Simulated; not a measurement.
# Mn2Sn2O6, a composed functional: a self-consistent calculation at fixed positions

Program: an electronic-structure code (development build), plane waves with its own PAW datasets. The cell is disordered. It was generated, and needn't be a real material.

## Input

Lengths are in Å, energies in eV and positions fractional. Keys for the starting density, mixing and convergence are left out.

```yaml
crystal:
  lattice:
    - [5.119874, 0.490932, -0.300878]
    - [-0.682576, 4.653526, 0.147004]
    - [-0.324728, 0.232123, 5.081743]
  atoms:
    - { symbol: Mn, position: [0.554865, 0.635873, 0.80665] }
    - { symbol: Mn, position: [0.066895, 0.802321, 0.01569] }
    - { symbol: Sn, position: [0.79689, 0.145804, 0.461778] }
    - { symbol: Sn, position: [0.297152, 0.367285, 0.366892] }
    - { symbol: O, position: [0.952452, 0.270234, 0.042826] }
    - { symbol: O, position: [0.496244, 0.850631, 0.216829] }
    - { symbol: O, position: [0.254477, 0.868766, 0.45355] }
    - { symbol: O, position: [0.422914, 0.147507, 0.877824] }
    - { symbol: O, position: [0.957751, 0.695511, 0.576391] }
    - { symbol: O, position: [0.139595, 0.411537, 0.77223] }
kpoints:
  mp_grid: { grid: [4, 4, 4], shift: [0.0, 0.0, 0.0] }
magnetization:
  spin_polarized: false
scf:
  occupations: { method: fermi_dirac, width: 0.0422 }
  lower_state_search: "off"
hamiltonian:
  pseudopotentials: { kind: paw }
  xc:
    exchange: { pbe: { weight: 1.0, kappa: 0.486, mu: 0.1724 } }
    correlation: pbesol
basis:
  ecutwfc: 420
```

## Result

- Free energy: -23100.6235 eV per cell, -2310.0624 eV per atom (its zero depends on the PAW datasets)
- Energy extrapolated to zero smearing: -23100.5738 eV per cell
- Valence electrons: 94
- k-points at the start of the run: 36
- Spin: not polarised

Electrons near each atom are the smooth valence density's integral over a sphere (radii in Å: Mn 1.40, Sn 1.40, O 0.95). The spheres may overlap, only waves up to 11 Å⁻¹ are summed, and the values aren't ionic charges.

| Atom | Electrons |
|---|---|
| Mn 1 | 13.94 |
| Mn 2 | 14.02 |
| Sn 3 | 12.16 |
| Sn 4 | 12.25 |
| O 5 | 5.46 |
| O 6 | 5.44 |
| O 7 | 5.46 |
| O 8 | 5.35 |
| O 9 | 5.45 |
| O 10 | 5.43 |

Long-wave Fourier components of the smooth valence density, as its integral over the cell times exp(-iG·r), in electrons:

| h k l | d, Å | Re | Im |
|---|---|---|---|
| 1 0 0 | 5.112 | 2.98 | -9.95 |
| 0 0 1 | 5.046 | 0.14 | 3.17 |
| 0 1 0 | 4.684 | -1.90 | 5.72 |
| 1 0 -1 | 3.814 | 7.92 | 0.73 |
| 0 1 1 | 3.579 | -7.49 | 0.82 |
| 1 -1 0 | 3.529 | 1.54 | 5.81 |
| 1 0 1 | 3.404 | -2.23 | -7.02 |
| 1 1 0 | 3.383 | 5.45 | 4.17 |
| 0 1 -1 | 3.304 | 6.47 | 20.4 |
| 1 -1 -1 | 3.100 | -0.52 | -15.9 |
| 1 1 -1 | 2.833 | -5.66 | -4.09 |
| 1 1 1 | 2.788 | 5.32 | -8.69 |
| 1 -1 1 | 2.720 | 4.72 | -1.16 |
| 2 0 0 | 2.556 | 9.74 | -1.09 |

This state isn't known to be the ground state.
